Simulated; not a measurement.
# Cs2Sb2O4, r2SCAN: a self-consistent calculation at fixed positions

Program: an electronic-structure code (development build), plane waves with its own PAW datasets. The cell is strained, with displaced atoms. It was generated, and needn't be a real material.

## Input

Lengths are in Å, energies in eV and positions fractional. Keys for the starting density, mixing and convergence are left out.

```yaml
crystal:
  lattice:
    - [4.030262, 4.879157, 0.000763]
    - [4.018072, -4.86905, -0.003458]
    - [2.928678, 0.00163, -4.70414]
  atoms:
    - { symbol: Cs, position: [0.650539, 0.364715, 0.754825] }
    - { symbol: Cs, position: [0.365766, 0.638196, 0.241812] }
    - { symbol: Sb, position: [0.104838, 0.903023, 0.735352] }
    - { symbol: Sb, position: [0.932944, 0.091185, 0.232061] }
    - { symbol: O, position: [0.80128, 0.873388, 0.682233] }
    - { symbol: O, position: [0.149014, 0.221121, 0.81187] }
    - { symbol: O, position: [0.198669, 0.155809, 0.306987] }
    - { symbol: O, position: [0.864367, 0.792011, 0.189686] }
kpoints:
  mp_grid: { grid: [3, 3, 4], shift: [0.5, 0.0, 0.0] }
magnetization:
  spin_polarized: false
scf:
  occupations: { method: fermi_dirac }
  lower_state_search: "off"
hamiltonian:
  pseudopotentials: { kind: paw }
  xc: r2scan
basis:
  ecutwfc: 500
```

## Result

- Free energy: -26646.3221 eV per cell, -3330.7903 eV per atom (its zero depends on the PAW datasets)
- Energy extrapolated to zero smearing: -26646.3221 eV per cell
- Valence electrons: 72
- k-points at the start of the run: 19
- Spin: not polarised

Electrons near each atom are the smooth valence density's integral over a sphere (radii in Å: Cs 1.40, Sb 1.40, O 0.95). The spheres may overlap, only waves up to 11 Å⁻¹ are summed, and the values aren't ionic charges.

| Atom | Electrons |
|---|---|
| Cs 1 | 6.70 |
| Cs 2 | 6.71 |
| Sb 3 | 13.12 |
| Sb 4 | 13.69 |
| O 5 | 5.70 |
| O 6 | 5.69 |
| O 7 | 5.80 |
| O 8 | 5.71 |

Long-wave Fourier components of the smooth valence density, as the integral over the cell of the density times exp(-iG·r), in electrons:

| h k l | d, Å | Re | Im |
|---|---|---|---|
| 1 0 0 | 5.601 | 23.8 | -2.29 |
| 0 1 0 | 5.587 | 21.9 | -0.37 |
| 1 -1 0 | 4.874 | 27.9 | -0.23 |
| 1 0 1 | 4.756 | 2.81 | -0.72 |
| 0 1 1 | 4.752 | -4.23 | -1.44 |
| 0 0 1 | 4.703 | 0.61 | -0.17 |
| 1 1 1 | 3.920 | -1.01 | -0.17 |
| 1 1 0 | 3.416 | 15.4 | -1.39 |
| 1 -1 -1 | 3.386 | -17.2 | 4.43 |
| 1 -1 1 | 3.383 | 17.4 | -1.62 |
| 2 0 1 | 3.058 | 27.1 | -3.40 |
| 0 2 1 | 3.051 | -29.6 | -1.10 |
| 1 0 -1 | 3.016 | -1.99 | 1.68 |
| 0 1 -1 | 3.012 | 2.29 | -1.01 |

This state isn't known to be the ground state.
